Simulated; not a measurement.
# Pt2Sb2Sr2, PBE: a self-consistent calculation at fixed positions

Program: an electronic-structure code (development build), plane waves with its own PAW datasets. The cell is a known structure type with other elements put in, at an estimated volume. It was generated, and needn't be a real material.

## Input

Lengths are in Å, energies in eV and positions fractional. Keys for the starting density, mixing and convergence are left out.

```yaml
crystal:
  lattice:
    - [2.302905, 3.988744, 0.0]
    - [-2.302905, 3.988744, 0.0]
    - [0.0, 0.0, 8.738375]
  atoms:
    - { symbol: Pt, position: [0.0, 0.0, 0.0] }
    - { symbol: Pt, position: [0.0, 0.0, 0.5] }
    - { symbol: Sb, position: [0.3333, 0.3334, 0.75] }
    - { symbol: Sb, position: [0.6666, 0.6667, 0.25] }
    - { symbol: Sr, position: [0.3333, 0.3334, 0.25] }
    - { symbol: Sr, position: [0.6666, 0.6667, 0.75] }
kpoints:
  mp_grid: { grid: [5, 5, 2], shift: [0.0, 0.0, 0.0] }
magnetization:
  spin_polarized: false
scf:
  occupations: { method: cold, width: 0.0304 }
  lower_state_search: "off"
hamiltonian:
  pseudopotentials: { kind: paw }
  xc: pbe
basis:
  ecutwfc: 420
```

## Result

- Free energy: -45098.9268 eV per cell, -7516.4878 eV per atom (its zero depends on the PAW datasets)
- Energy extrapolated to zero smearing: -45098.9256 eV per cell
- Valence electrons: 86
- k-points at the start of the run: 18
- Spin: not polarised

Electrons near each atom are the smooth valence density's integral over a sphere (radii in Å: Pt 1.40, Sb 1.40, Sr 1.40). The spheres may overlap, only waves up to 11 Å⁻¹ are summed, and the values aren't ionic charges.

| Atom | Electrons |
|---|---|
| Pt 1 | 16.66 |
| Pt 2 | 16.66 |
| Sb 3 | 13.25 |
| Sb 4 | 13.25 |
| Sr 5 | 8.38 |
| Sr 6 | 8.38 |

Long-wave Fourier components of the smooth valence density, as the integral over the cell of the density times exp(-iG·r), in electrons:

| h k l | d, Å | Re | Im |
|---|---|---|---|
| 0 0 2 | 4.369 | -7.88 | 0.00 |
| 0 1 0 | 3.989 | 9.98 | 0.01 |
| 1 0 0 | 3.989 | 9.98 | -0.01 |
| 1 1 0 | 3.989 | 9.99 | 0.00 |
| 0 1 1 | 3.629 | 7.93 | 0.00 |
| 0 1 -1 | 3.629 | -7.93 | 0.00 |
| 1 0 1 | 3.629 | 7.93 | 0.00 |
| 1 0 -1 | 3.629 | -7.93 | 0.00 |
| 1 1 1 | 3.629 | -7.93 | 0.00 |
| 1 1 -1 | 3.629 | 7.93 | 0.00 |
| 0 1 2 | 2.946 | 34.6 | 0.00 |
| 0 1 -2 | 2.946 | 34.6 | 0.00 |
| 1 0 2 | 2.946 | 34.6 | 0.00 |
| 1 0 -2 | 2.946 | 34.6 | 0.00 |

This state isn't known to be the ground state.
